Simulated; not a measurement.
# S8Nd4Cu4, PBE: a self-consistent calculation at fixed positions

Program: an electronic-structure code (development build), plane waves with its own PAW datasets. The cell is a known structure type with other elements put in, then strained and with its atoms displaced. It was generated, and needn't be a real material.

## Input

Lengths are in Å, energies in eV and positions fractional. Keys for the starting density, mixing and convergence are left out.

```yaml
crystal:
  lattice:
    - [6.498764, -0.032072, 0.068713]
    - [-0.035127, 7.317148, -0.185392]
    - [-0.902655, -0.170936, 6.68895]
  atoms:
    - { symbol: S, position: [0.069217, 0.229836, 0.477464] }
    - { symbol: S, position: [0.928244, 0.710082, 0.007164] }
    - { symbol: S, position: [0.952068, 0.791097, 0.506047] }
    - { symbol: S, position: [0.064222, 0.258854, 0.014591] }
    - { symbol: Nd, position: [0.790347, 0.068803, 0.184372] }
    - { symbol: Nd, position: [0.197341, 0.550834, 0.29475] }
    - { symbol: Nd, position: [0.182019, 0.931483, 0.804366] }
    - { symbol: Nd, position: [0.832453, 0.452137, 0.715911] }
    - { symbol: Cu, position: [0.395915, 0.153552, 0.454498] }
    - { symbol: Cu, position: [0.60119, 0.669668, 0.04699] }
    - { symbol: Cu, position: [0.580314, 0.851217, 0.594427] }
    - { symbol: Cu, position: [0.420985, 0.348818, 0.96233] }
    - { symbol: S, position: [0.38322, 0.614891, 0.718287] }
    - { symbol: S, position: [0.603476, 0.09286, 0.765547] }
    - { symbol: S, position: [0.593734, 0.389138, 0.292567] }
    - { symbol: S, position: [0.419141, 0.852085, 0.251636] }
kpoints:
  mp_grid: { grid: [3, 3, 3], shift: [0.5, 0.5, 0.0] }
magnetization:
  spin_polarized: false
scf:
  occupations: { method: fermi_dirac }
  lower_state_search: "off"
hamiltonian:
  pseudopotentials: { kind: paw }
  xc: pbe
basis:
  ecutwfc: 420
```

## Result

- Free energy: -63055.0840 eV per cell, -3940.9427 eV per atom (its zero depends on the PAW datasets)
- Energy extrapolated to zero smearing: -63053.8228 eV per cell
- Valence electrons: 180
- k-points at the start of the run: 14
- Spin: not polarised

Electrons near each atom are the smooth valence density's integral over a sphere (radii in Å: S 1.32, Nd 1.40, Cu 1.40). The spheres may overlap, only waves up to 11 Å⁻¹ are summed, and the values aren't ionic charges.

| Atom | Electrons |
|---|---|
| S 1 | 5.46 |
| S 2 | 5.54 |
| S 3 | 5.42 |
| S 4 | 5.47 |
| Nd 5 | 11.55 |
| Nd 6 | 11.58 |
| Nd 7 | 11.57 |
| Nd 8 | 11.50 |
| Cu 9 | 18.59 |
| Cu 10 | 18.70 |
| Cu 11 | 18.82 |
| Cu 12 | 18.44 |
| S 13 | 5.38 |
| S 14 | 5.55 |
| S 15 | 5.38 |
| S 16 | 5.45 |

Long-wave Fourier components of the smooth valence density, as its integral over the cell times exp(-iG·r), in electrons:

| h k l | d, Å | Re | Im |
|---|---|---|---|
| 0 1 0 | 7.309 | 0.69 | 2.14 |
| 0 0 1 | 6.692 | 3.43 | 3.22 |
| 1 0 0 | 6.449 | -40.2 | -0.78 |
| 0 1 -1 | 5.067 | -18.2 | -2.01 |
| 1 0 -1 | 4.960 | 2.00 | 8.47 |
| 1 -1 0 | 4.875 | 14.4 | 2.58 |
| 0 1 1 | 4.814 | -31.3 | 6.30 |
| 1 1 0 | 4.797 | -19.6 | -0.51 |
| 1 0 1 | 4.380 | -3.49 | 6.20 |
| 1 1 -1 | 4.154 | 9.46 | 4.51 |
| 1 -1 -1 | 4.056 | 14.9 | 5.09 |
| 1 -1 1 | 3.834 | 41.2 | -1.53 |
| 1 1 1 | 3.686 | 42.3 | -2.71 |
| 0 2 0 | 3.655 | -11.7 | 1.26 |

This state isn't known to be the ground state.
